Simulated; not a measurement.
# Na, revPBE: a self-consistent calculation at fixed positions

Program: an electronic-structure code (development build), plane waves with its own PAW datasets. The system is an isolated atom, molecule or cluster in a periodic box.

## Input

Lengths are in Å, energies in eV and positions fractional. Keys for the starting density, mixing and convergence are left out.

```yaml
crystal:
  lattice:
    - [9.222858, 0.0, 0.0]
    - [0.0, 9.703873, 0.0]
    - [0.0, 0.0, 9.206378]
  atoms:
    - { symbol: Na, position: [0.447952, 0.393463, 0.520201] }
kpoints:
  mp_grid: { grid: [1, 1, 1], shift: [0.0, 0.0, 0.0] }
magnetization:
  spin_polarized: false
scf:
  occupations: { method: fermi_dirac, width: 0.01 }
  lower_state_search: "off"
hamiltonian:
  pseudopotentials: { kind: paw }
  xc: revpbe
basis:
  ecutwfc: 420
```

## Result

- Free energy: -1487.2583 eV per cell, -1487.2583 eV per atom (its zero depends on the PAW datasets)
- Energy extrapolated to zero smearing: -1487.2514 eV per cell
- Valence electrons: 9
- k-points at the start of the run: 1
- Spin: not polarised

Electrons near each atom are the smooth valence density's integral over a sphere (radii in Å: Na 1.40). The spheres may overlap, only waves up to 11 Å⁻¹ are summed, and the values aren't ionic charges.

| Atom | Electrons |
|---|---|
| Na 1 | 8.14 |

Long-wave Fourier components of the smooth valence density, as its integral over the cell times exp(-iG·r), in electrons:

| h k l | d, Å | Re | Im |
|---|---|---|---|
| 0 1 0 | 9.704 | -6.67 | -5.28 |
| 1 0 0 | 9.223 | -8.01 | -2.72 |
| 0 0 1 | 9.206 | -8.38 | 1.07 |
| 1 1 0 | 6.685 | 4.41 | 6.82 |
| 1 -1 0 | 6.685 | 7.64 | -2.73 |
| 0 1 1 | 6.679 | 6.95 | 4.19 |
| 0 1 -1 | 6.679 | 5.68 | 5.80 |
| 1 0 1 | 6.516 | 7.92 | 1.61 |
| 1 0 -1 | 6.516 | 7.26 | 3.54 |
| 1 1 1 | 5.409 | -5.05 | -5.97 |
| 1 1 -1 | 5.409 | -3.38 | -7.05 |
| 1 -1 1 | 5.409 | -6.97 | 3.53 |
| 1 -1 -1 | 5.409 | -7.64 | 1.67 |
| 0 2 0 | 4.852 | 1.76 | 7.45 |

This state isn't known to be the ground state.
